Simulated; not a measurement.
# La4In2Sb4, r2SCAN: a self-consistent calculation at fixed positions

Program: an electronic-structure code (development build), plane waves with its own PAW datasets. The cell is a known structure type with other elements put in, then strained and with its atoms displaced. It was generated, and needn't be a real material.

## Input

Lengths are in Å, energies in eV and positions fractional. Keys for the starting density, mixing and convergence are left out.

```yaml
crystal:
  lattice:
    - [7.830891, 0.015642, 0.040567]
    - [0.015642, 7.790914, 0.034198]
    - [0.023258, 0.019606, 4.515179]
  atoms:
    - { symbol: La, position: [0.172163, 0.680658, 0.486892] }
    - { symbol: La, position: [0.326882, 0.187435, 0.485108] }
    - { symbol: La, position: [0.821719, 0.319454, 0.50884] }
    - { symbol: La, position: [0.681312, 0.818882, 0.510259] }
    - { symbol: In, position: [0.000336, 0.997901, 0.003667] }
    - { symbol: In, position: [0.507405, 0.509577, 0.993794] }
    - { symbol: Sb, position: [0.36459, 0.877353, 0.986851] }
    - { symbol: Sb, position: [0.131633, 0.392258, 0.989619] }
    - { symbol: Sb, position: [0.615489, 0.136596, 0.013598] }
    - { symbol: Sb, position: [0.870527, 0.625598, 0.987018] }
kpoints:
  mp_grid: { grid: [3, 3, 4], shift: [0.5, 0.5, 0.5] }
magnetization:
  spin_polarized: false
scf:
  occupations: { method: fermi_dirac }
  lower_state_search: "off"
hamiltonian:
  pseudopotentials: { kind: paw }
  xc: r2scan
basis:
  ecutwfc: 500
```

## Result

- Free energy: -62287.2682 eV per cell, -6228.7268 eV per atom (its zero depends on the PAW datasets)
- Energy extrapolated to zero smearing: -62287.1682 eV per cell
- Valence electrons: 130
- k-points at the start of the run: 18
- Spin: not polarised

Electrons near each atom are the smooth valence density's integral over a sphere (radii in Å: La 1.40, In 1.40, Sb 1.40). The spheres may overlap, only waves up to 11 Å⁻¹ are summed, and the values aren't ionic charges.

| Atom | Electrons |
|---|---|
| La 1 | 8.29 |
| La 2 | 8.27 |
| La 3 | 8.26 |
| La 4 | 8.26 |
| In 5 | 11.46 |
| In 6 | 11.49 |
| Sb 7 | 13.34 |
| Sb 8 | 13.36 |
| Sb 9 | 13.35 |
| Sb 10 | 13.39 |

Long-wave Fourier components of the smooth valence density, as its integral over the cell times exp(-iG·r), in electrons:

| h k l | d, Å | Re | Im |
|---|---|---|---|
| 1 0 0 | 7.830 | -0.38 | -0.45 |
| 0 1 0 | 7.791 | -1.91 | 1.04 |
| 1 1 0 | 5.534 | -8.55 | 1.48 |
| 1 -1 0 | 5.512 | -9.33 | -3.09 |
| 0 0 1 | 4.515 | 39.5 | 1.46 |
| 1 0 1 | 3.929 | -1.01 | -0.27 |
| 0 1 1 | 3.921 | -2.58 | -0.71 |
| 2 0 0 | 3.915 | 2.83 | -0.80 |
| 0 2 0 | 3.895 | 4.04 | -0.72 |
| 1 0 -1 | 3.894 | -0.18 | -1.51 |
| 0 1 -1 | 3.892 | 0.69 | 2.66 |
| 1 1 1 | 3.522 | 3.92 | -1.36 |
| 2 1 0 | 3.504 | -12.1 | 1.10 |
| 1 -1 1 | 3.495 | -0.11 | -1.69 |

This state isn't known to be the ground state.
